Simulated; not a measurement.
# Pt6Si6Nd3, a composed functional: a self-consistent calculation at fixed positions

Program: an electronic-structure code (development build), plane waves with its own PAW datasets. The cell is a slab in vacuum. It was generated, and needn't be a real material.

## Input

Lengths are in Å, energies in eV and positions fractional. Keys for the starting density, mixing and convergence are left out.

```yaml
crystal:
  lattice:
    - [5.800576, 0.0, 0.0]
    - [1.503881, 3.838291, 0.0]
    - [0.0, 0.0, 27.95886634]
  atoms:
    - { symbol: Pt, position: [0.732722, 0.645948, 0.38778192] }
    - { symbol: Pt, position: [0.096901, 0.471354, 0.53454768] }
    - { symbol: Pt, position: [0.416905, 0.276653, 0.66986718] }
    - { symbol: Pt, position: [0.583098, 0.281128, 0.33110962] }
    - { symbol: Pt, position: [0.938951, 0.0908, 0.45853006] }
    - { symbol: Pt, position: [0.229606, 0.851144, 0.60489931] }
    - { symbol: Si, position: [0.50673, 0.301884, 0.40476406] }
    - { symbol: Si, position: [0.904244, 0.099301, 0.54624105] }
    - { symbol: Si, position: [0.197683, 0.919814, 0.69598195] }
    - { symbol: Si, position: [0.771471, 0.612534, 0.30401805] }
    - { symbol: Si, position: [0.134175, 0.466277, 0.44985932] }
    - { symbol: Si, position: [0.464191, 0.261672, 0.58312128] }
    - { symbol: Nd, position: [0.125552, 0.876174, 0.35878907] }
    - { symbol: Nd, position: [0.480611, 0.745311, 0.49964721] }
    - { symbol: Nd, position: [0.834286, 0.593091, 0.63303308] }
kpoints:
  mp_grid: { grid: [4, 5, 1], shift: [0.5, 0.0, 0.0] }
magnetization:
  spin_polarized: false
scf:
  occupations: { method: fermi_dirac }
  lower_state_search: "off"
hamiltonian:
  pseudopotentials: { kind: paw }
  xc: { exchange: rpw86, correlation: none }
efield:
  axis: 3
  dipole_correction: true
basis:
  ecutwfc: 420
```

## Result

- Free energy: -100518.0554 eV per cell, -6701.2037 eV per atom (its zero depends on the PAW datasets)
- Energy extrapolated to zero smearing: -100517.4050 eV per cell
- Valence electrons: 174
- k-points at the start of the run: 10
- Spin: not polarised

Electrons near each atom are the smooth valence density's integral over a sphere (radii in Å: Pt 1.40, Si 1.40, Nd 1.40). The spheres may overlap, only waves up to 11 Å⁻¹ are summed, and the values aren't ionic charges.

| Atom | Electrons |
|---|---|
| Pt 1 | 17.36 |
| Pt 2 | 17.47 |
| Pt 3 | 17.03 |
| Pt 4 | 17.48 |
| Pt 5 | 17.30 |
| Pt 6 | 17.26 |
| Si 7 | 4.36 |
| Si 8 | 4.07 |
| Si 9 | 3.24 |
| Si 10 | 3.72 |
| Si 11 | 4.10 |
| Si 12 | 3.85 |
| Nd 13 | 11.60 |
| Nd 14 | 11.59 |
| Nd 15 | 11.53 |

Long-wave Fourier components of the smooth valence density, as its integral over the cell times exp(-iG·r), in electrons:

| h k l | d, Å | Re | Im |
|---|---|---|---|
| 0 0 1 | 27.959 | -128 | -2.18 |
| 0 0 2 | 13.979 | 32.6 | 2.06 |
| 0 0 3 | 9.320 | 34.9 | 0.57 |
| 0 0 4 | 6.990 | -36.1 | -3.61 |
| 0 0 5 | 5.592 | -2.21 | 4.40 |
| 1 0 0 | 5.401 | 2.60 | -3.50 |
| 1 0 1 | 5.303 | 16.3 | 4.33 |
| 1 0 -1 | 5.303 | -37.8 | 3.91 |
| 1 0 2 | 5.038 | -8.77 | -6.09 |
| 1 0 -2 | 5.038 | 58.4 | -4.97 |
| 1 0 3 | 4.673 | -4.98 | 7.48 |
| 1 0 -3 | 4.673 | -46.8 | 5.87 |
| 0 0 6 | 4.660 | 30.5 | -2.01 |
| 1 0 4 | 4.274 | 1.51 | -6.71 |

This state isn't known to be the ground state.
